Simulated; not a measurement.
# Ag2Ca6C2, PBE: a self-consistent calculation at fixed positions

Program: an electronic-structure code (development build), plane waves with its own PAW datasets. The cell is a crystal's, with a point defect. It was generated, and needn't be a real material.

## Input

Lengths are in Å, energies in eV and positions fractional. Keys for the starting density, mixing and convergence are left out.

```yaml
crystal:
  lattice:
    - [4.550844, -0.115287, -4.640771]
    - [-0.028992, 4.481471, 0.086295]
    - [4.645738, 0.057303, 4.735665]
  atoms:
    - { symbol: Ag, position: [0.001484, 0.507928, 0.503666] }
    - { symbol: Ca, position: [0.497926, 0.489895, 0.997321] }
    - { symbol: Ca, position: [0.252307, 0.00086, 0.236345] }
    - { symbol: Ca, position: [0.759015, 0.003759, 0.734418] }
    - { symbol: Ca, position: [0.002153, 0.513183, 0.002078] }
    - { symbol: Ca, position: [0.510216, 0.501616, 0.499319] }
    - { symbol: Ag, position: [0.248408, 0.98755, 0.754555] }
    - { symbol: Ca, position: [0.756163, 0.020715, 0.242049] }
    - { symbol: C, position: [0.998909, 0.007067, 0.001642] }
    - { symbol: C, position: [0.503395, 0.988433, 0.493559] }
kpoints:
  mp_grid: { grid: [3, 4, 3], shift: [0.0, 0.0, 0.5] }
magnetization:
  spin_polarized: false
scf:
  occupations: { method: fermi_dirac }
  lower_state_search: "off"
hamiltonian:
  pseudopotentials: { kind: paw }
  xc: pbe
basis:
  ecutwfc: 420
```

## Result

- Free energy: -26578.3182 eV per cell, -2657.8318 eV per atom (its zero depends on the PAW datasets)
- Energy extrapolated to zero smearing: -26578.1948 eV per cell
- Valence electrons: 106
- k-points at the start of the run: 19
- Spin: not polarised

Electrons near each atom are the smooth valence density's integral over a sphere (radii in Å: Ag 1.40, Ca 1.40, C 1.06). The spheres may overlap, only waves up to 11 Å⁻¹ are summed, and the values aren't ionic charges.

| Atom | Electrons |
|---|---|
| Ag 1 | 18.05 |
| Ca 2 | 8.60 |
| Ca 3 | 8.83 |
| Ca 4 | 8.80 |
| Ca 5 | 8.89 |
| Ca 6 | 8.87 |
| Ag 7 | 18.10 |
| Ca 8 | 8.82 |
| C 9 | 3.77 |
| C 10 | 3.72 |

Long-wave Fourier components of the smooth valence density, as its integral over the cell times exp(-iG·r), in electrons:

| h k l | d, Å | Re | Im |
|---|---|---|---|
| 0 0 1 | 6.632 | -8.00 | 8.89 |
| 1 0 0 | 6.495 | 9.71 | -8.42 |
| 1 0 -1 | 4.685 | -9.71 | -2.73 |
| 1 0 1 | 4.597 | 6.95 | -1.36 |
| 0 1 0 | 4.479 | 6.82 | 1.16 |
| 1 -1 0 | 3.750 | -9.40 | -9.08 |
| 0 1 1 | 3.742 | 6.81 | 6.30 |
| 0 1 -1 | 3.683 | 10.5 | -8.26 |
| 1 1 0 | 3.627 | -5.11 | -6.54 |
| 0 0 2 | 3.316 | 5.79 | -2.36 |
| 1 -1 -1 | 3.300 | 5.39 | -0.95 |
| 2 0 0 | 3.248 | 5.47 | 0.02 |
| 1 -1 1 | 3.230 | 19.8 | -1.35 |
| 1 1 1 | 3.187 | 19.6 | 0.22 |

This state isn't known to be the ground state.
